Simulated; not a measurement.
# O2S2La2Cu2, r2SCAN: a self-consistent calculation at fixed positions

Program: an electronic-structure code (development build), plane waves with its own PAW datasets. The cell is strained, with displaced atoms. It was generated, and needn't be a real material.

## Input

Lengths are in Å, energies in eV and positions fractional. Keys for the starting density, mixing and convergence are left out.

```yaml
crystal:
  lattice:
    - [3.977759, 0.027611, 0.02843]
    - [0.027611, 3.948161, -0.009688]
    - [0.060594, -0.020648, 8.516081]
  atoms:
    - { symbol: O, position: [0.271327, 0.786916, 0.990888] }
    - { symbol: O, position: [0.736481, 0.219762, 0.00554] }
    - { symbol: S, position: [0.225701, 0.225347, 0.668606] }
    - { symbol: S, position: [0.739036, 0.771606, 0.346967] }
    - { symbol: La, position: [0.268772, 0.290961, 0.157784] }
    - { symbol: La, position: [0.786008, 0.753056, 0.858806] }
    - { symbol: Cu, position: [0.205962, 0.806257, 0.49449] }
    - { symbol: Cu, position: [0.772734, 0.227829, 0.499883] }
kpoints:
  mp_grid: { grid: [5, 5, 2], shift: [0.0, 0.5, 0.0] }
magnetization:
  spin_polarized: true
scf:
  occupations: { method: fermi_dirac }
hamiltonian:
  pseudopotentials: { kind: paw }
  xc: r2scan
basis:
  ecutwfc: 500
```

## Result

- Free energy: -28752.7762 eV per cell, -3594.0970 eV per atom (its zero depends on the PAW datasets)
- Energy extrapolated to zero smearing: -28752.7762 eV per cell
- Valence electrons: 84
- k-points at the start of the run: 26
- Spin: collinear, with every site's spin moment under 0.01 μB

Electrons near each atom are the smooth valence density's integral over a sphere (radii in Å: O 0.95, S 1.32, La 1.40, Cu 1.40). The spheres may overlap, only waves up to 11 Å⁻¹ are summed, and the values aren't ionic charges.

| Atom | Electrons |
|---|---|
| O 1 | 5.77 |
| O 2 | 5.77 |
| S 3 | 5.49 |
| S 4 | 5.55 |
| La 5 | 8.24 |
| La 6 | 8.37 |
| Cu 7 | 18.81 |
| Cu 8 | 18.76 |

Long-wave Fourier components of the smooth valence density, as the integral over the cell of the density times exp(-iG·r), in electrons:

| h k l | d, Å | Re | Im |
|---|---|---|---|
| 0 0 1 | 8.515 | -19.4 | -0.77 |
| 0 0 2 | 4.258 | 36.2 | 2.17 |
| 1 0 0 | 3.977 | 6.57 | 0.41 |
| 0 1 0 | 3.948 | 9.77 | -0.68 |
| 1 0 1 | 3.623 | -9.94 | 1.65 |
| 0 1 -1 | 3.588 | -4.21 | -0.06 |
| 1 0 -1 | 3.584 | -4.82 | -2.23 |
| 0 1 1 | 3.575 | -9.15 | 2.18 |
| 1 0 2 | 2.927 | -5.07 | 2.68 |
| 0 1 -2 | 2.902 | 22.2 | -1.07 |
| 0 1 2 | 2.888 | -4.24 | 1.60 |
| 1 0 -2 | 2.886 | 14.5 | 0.65 |
| 0 0 3 | 2.838 | -21.8 | -0.86 |
| 1 1 0 | 2.822 | 25.2 | 0.10 |

This state isn't known to be the ground state.
